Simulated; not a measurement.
# KMoF6Cs2, a composed functional: a self-consistent calculation at fixed positions

Program: an electronic-structure code (development build), plane waves with its own PAW datasets. The cell is a known structure type with other elements put in, at an estimated volume. It was generated, and needn't be a real material.

## Input

Lengths are in Å, energies in eV and positions fractional. Keys for the starting density, mixing and convergence are left out.

```yaml
crystal:
  lattice:
    - [0.0, 4.58122501, 4.58122501]
    - [4.58122501, 0.0, 4.58122501]
    - [4.58122501, 4.58122501, 0.0]
  atoms:
    - { symbol: K, position: [0.5, 0.5, 0.5] }
    - { symbol: Mo, position: [0.0, 0.0, 0.0] }
    - { symbol: F, position: [0.785, 0.215, 0.215] }
    - { symbol: F, position: [0.215, 0.785, 0.215] }
    - { symbol: F, position: [0.215, 0.785, 0.785] }
    - { symbol: F, position: [0.785, 0.215, 0.785] }
    - { symbol: F, position: [0.215, 0.215, 0.785] }
    - { symbol: F, position: [0.785, 0.785, 0.215] }
    - { symbol: Cs, position: [0.25, 0.25, 0.25] }
    - { symbol: Cs, position: [0.75, 0.75, 0.75] }
kpoints:
  mp_grid: { grid: [4, 4, 4], shift: [0.0, 0.0, 0.0] }
magnetization:
  spin_polarized: false
scf:
  occupations: { method: fermi_dirac }
  lower_state_search: "off"
hamiltonian:
  pseudopotentials: { kind: paw }
  xc:
    exchange: { pbe: { weight: 1.0, kappa: 0.629, mu: 0.1369 } }
    correlation: { pbe: { weight: 1.0, beta: 0.059 } }
basis:
  ecutwfc: 420
```

## Result

- Free energy: -22408.1139 eV per cell, -2240.8114 eV per atom (its zero depends on the PAW datasets)
- Energy extrapolated to zero smearing: -22407.9140 eV per cell
- Valence electrons: 83
- k-points at the start of the run: 8
- Spin: not polarised

Electrons near each atom are the smooth valence density's integral over a sphere (radii in Å: K 1.40, Mo 1.40, F 0.96, Cs 1.40). The spheres may overlap, only waves up to 11 Å⁻¹ are summed, and the values aren't ionic charges.

| Atom | Electrons |
|---|---|
| K 1 | 7.88 |
| Mo 2 | 13.41 |
| F 3 | 6.72 |
| F 4 | 6.72 |
| F 5 | 6.72 |
| F 6 | 6.72 |
| F 7 | 6.72 |
| F 8 | 6.72 |
| Cs 9 | 6.68 |
| Cs 10 | 6.68 |

Long-wave Fourier components of the smooth valence density, as its integral over the cell times exp(-iG·r), in electrons:

| h k l | d, Å | Re | Im |
|---|---|---|---|
| 0 0 1 | 5.290 | 12.6 | 0.00 |
| 0 1 0 | 5.290 | 12.6 | 0.00 |
| 1 0 0 | 5.290 | 12.6 | 0.00 |
| 1 1 1 | 5.290 | 12.6 | 0.00 |
| 0 1 1 | 4.581 | 20.4 | 0.00 |
| 1 0 1 | 4.581 | 20.4 | 0.00 |
| 1 1 0 | 4.581 | 20.4 | 0.00 |
| 0 1 -1 | 3.239 | 11.3 | 0.00 |
| 1 0 -1 | 3.239 | 11.3 | 0.00 |
| 1 1 2 | 3.239 | 11.3 | 0.00 |
| 1 -1 0 | 3.239 | 11.3 | 0.00 |
| 1 2 1 | 3.239 | 11.3 | 0.00 |
| 2 1 1 | 3.239 | 11.3 | 0.00 |
| 0 1 2 | 2.763 | 0.51 | 0.00 |

This state isn't known to be the ground state.
